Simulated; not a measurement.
# Rh19V19, revPBE +U: a self-consistent calculation at fixed positions

Program: an electronic-structure code (development build), plane waves with its own PAW datasets. The cell is a slab in vacuum. It was generated, and needn't be a real material.

## Input

Lengths are in Å, energies in eV and positions fractional. Keys for the starting density, mixing and convergence are left out.

```yaml
crystal:
  lattice:
    - [2.768492, 0.0, 0.0]
    - [0.029333, -4.495758, 0.0]
    - [0.0, 0.0, 56.65631417]
  atoms:
    - { symbol: Rh, position: [0.055774, 0.165173, 0.15002741] }
    - { symbol: Rh, position: [0.067113, 0.536331, 0.18830668] }
    - { symbol: Rh, position: [0.07369, 0.943657, 0.22907348] }
    - { symbol: Rh, position: [0.980211, 0.344653, 0.26839406] }
    - { symbol: Rh, position: [0.038869, 0.689799, 0.30501998] }
    - { symbol: Rh, position: [0.045848, 0.043039, 0.34529658] }
    - { symbol: Rh, position: [0.969093, 0.464513, 0.38450094] }
    - { symbol: Rh, position: [0.966089, 0.804478, 0.42028706] }
    - { symbol: Rh, position: [0.998794, 0.246487, 0.4590106] }
    - { symbol: Rh, position: [0.024178, 0.549307, 0.4997774] }
    - { symbol: Rh, position: [0.051384, 0.989919, 0.53574722] }
    - { symbol: Rh, position: [0.008786, 0.328511, 0.57640811] }
    - { symbol: Rh, position: [0.069999, 0.675503, 0.61654412] }
    - { symbol: Rh, position: [0.022211, 0.048142, 0.64975179] }
    - { symbol: Rh, position: [0.056314, 0.444046, 0.69043611] }
    - { symbol: Rh, position: [0.029605, 0.865519, 0.73194992] }
    - { symbol: Rh, position: [0.989221, 0.207165, 0.7717682] }
    - { symbol: Rh, position: [0.040171, 0.580907, 0.80596001] }
    - { symbol: Rh, position: [0.992676, 0.913261, 0.84829674] }
    - { symbol: V, position: [0.494693, 0.736622, 0.15039951] }
    - { symbol: V, position: [0.585626, 0.044634, 0.18979788] }
    - { symbol: V, position: [0.46064, 0.434249, 0.22807903] }
    - { symbol: V, position: [0.551352, 0.842115, 0.26381828] }
    - { symbol: V, position: [0.50604, 0.151983, 0.30601443] }
    - { symbol: V, position: [0.487331, 0.58382, 0.34056803] }
    - { symbol: V, position: [0.451504, 0.971668, 0.384545] }
    - { symbol: V, position: [0.504794, 0.322017, 0.42394993] }
    - { symbol: V, position: [0.548759, 0.669041, 0.45774528] }
    - { symbol: V, position: [0.562103, 0.091626, 0.50007451] }
    - { symbol: V, position: [0.482846, 0.432548, 0.53851031] }
    - { symbol: V, position: [0.568575, 0.843573, 0.58062304] }
    - { symbol: V, position: [0.589687, 0.222238, 0.61519726] }
    - { symbol: V, position: [0.574212, 0.596918, 0.65341467] }
    - { symbol: V, position: [0.518302, 0.962079, 0.6896563] }
    - { symbol: V, position: [0.516935, 0.295421, 0.72950176] }
    - { symbol: V, position: [0.5381, 0.682045, 0.77361182] }
    - { symbol: V, position: [0.533669, 0.087173, 0.81141589] }
    - { symbol: V, position: [0.514345, 0.480188, 0.84997259] }
kpoints:
  mp_grid: { grid: [6, 4, 1], shift: [0.0, 0.5, 0.0] }
magnetization:
  spin_polarized: false
scf:
  occupations: { method: fermi_dirac, width: 0.1452 }
  lower_state_search: "off"
hamiltonian:
  pseudopotentials: { kind: paw }
  xc: revpbe
  hubbard:
    projectors: all-electron-ortho-atomic
    sites: [{ species: V, l: d, u: 2.84, j: 0.76 }]
efield:
  axis: 3
  dipole_correction: true
basis:
  ecutwfc: 420
```

## Result

- Free energy: -177112.4144 eV per cell, -4660.8530 eV per atom (its zero depends on the PAW datasets)
- Energy extrapolated to zero smearing: -177110.8095 eV per cell
- Valence electrons: 570
- k-points at the start of the run: 12
- Spin: not polarised

Electrons near each atom are the smooth valence density's integral over a sphere (radii in Å: Rh 1.40, V 1.40). The spheres may overlap, only waves up to 11 Å⁻¹ are summed, and the values aren't ionic charges.

| Atom | Electrons |
|---|---|
| Rh 1 | 16.43 |
| Rh 2 | 16.49 |
| Rh 3 | 16.65 |
| Rh 4 | 16.53 |
| Rh 5 | 16.65 |
| Rh 6 | 16.55 |
| Rh 7 | 16.47 |
| Rh 8 | 16.66 |
| Rh 9 | 16.73 |
| Rh 10 | 16.53 |
| Rh 11 | 16.59 |
| Rh 12 | 16.59 |
| Rh 13 | 16.77 |
| Rh 14 | 16.70 |
| Rh 15 | 16.50 |
| Rh 16 | 16.47 |
| Rh 17 | 16.54 |
| Rh 18 | 16.71 |
| Rh 19 | 16.42 |
| V 20 | 12.35 |
| V 21 | 12.39 |
| V 22 | 12.42 |
| V 23 | 12.53 |
| V 24 | 12.44 |
| V 25 | 12.45 |
| V 26 | 12.45 |
| V 27 | 12.67 |
| V 28 | 12.64 |
| V 29 | 12.50 |
| V 30 | 12.54 |
| V 31 | 12.36 |
| V 32 | 12.67 |
| V 33 | 12.65 |
| V 34 | 12.37 |
| V 35 | 12.42 |
| V 36 | 12.62 |
| V 37 | 12.37 |
| V 38 | 12.19 |

Eigenvalues of the Hubbard occupation matrices (for one spin):

- V 20 3d: 0.28 0.33 0.35 0.46 0.48
- V 21 3d: 0.29 0.31 0.40 0.41 0.51
- V 22 3d: 0.29 0.32 0.39 0.44 0.48
- V 23 3d: 0.29 0.32 0.42 0.43 0.46
- V 24 3d: 0.28 0.29 0.41 0.44 0.50
- V 25 3d: 0.28 0.33 0.40 0.45 0.46
- V 26 3d: 0.26 0.34 0.40 0.44 0.47
- V 27 3d: 0.29 0.31 0.38 0.45 0.52
- V 28 3d: 0.28 0.32 0.37 0.46 0.50
- V 29 3d: 0.26 0.33 0.42 0.45 0.46
- V 30 3d: 0.28 0.35 0.40 0.44 0.46
- V 31 3d: 0.28 0.30 0.40 0.43 0.52
- V 32 3d: 0.29 0.33 0.41 0.44 0.48
- V 33 3d: 0.30 0.34 0.41 0.44 0.46
- V 34 3d: 0.29 0.31 0.38 0.43 0.52
- V 35 3d: 0.27 0.32 0.39 0.45 0.48
- V 36 3d: 0.26 0.36 0.37 0.46 0.48
- V 37 3d: 0.30 0.31 0.40 0.42 0.50
- V 38 3d: 0.25 0.31 0.34 0.48 0.50

Long-wave Fourier components of the smooth valence density, as the integral over the cell of the density times exp(-iG·r), in electrons:

| h k l | d, Å | Re | Im |
|---|---|---|---|
| 0 0 1 | 56.656 | -182 | -1.46 |
| 0 0 2 | 28.328 | -122 | -1.87 |
| 0 0 3 | 18.885 | -49.5 | 2.00 |
| 0 0 4 | 14.164 | 5.57 | 0.57 |
| 0 0 5 | 11.331 | 46.6 | -6.08 |
| 0 0 6 | 9.443 | 40.2 | 9.72 |
| 0 0 7 | 8.094 | 14.6 | 0.74 |
| 0 0 8 | 7.082 | -10.0 | -9.73 |
| 0 0 9 | 6.295 | -24.5 | 5.20 |
| 0 0 10 | 5.666 | -20.9 | -7.32 |
| 0 0 11 | 5.151 | -14.9 | 13.8 |
| 0 0 12 | 4.721 | 9.04 | -4.17 |
| 0 1 0 | 4.496 | 1.91 | -2.98 |
| 0 1 1 | 4.482 | 9.74 | 7.92 |

This state isn't known to be the ground state.
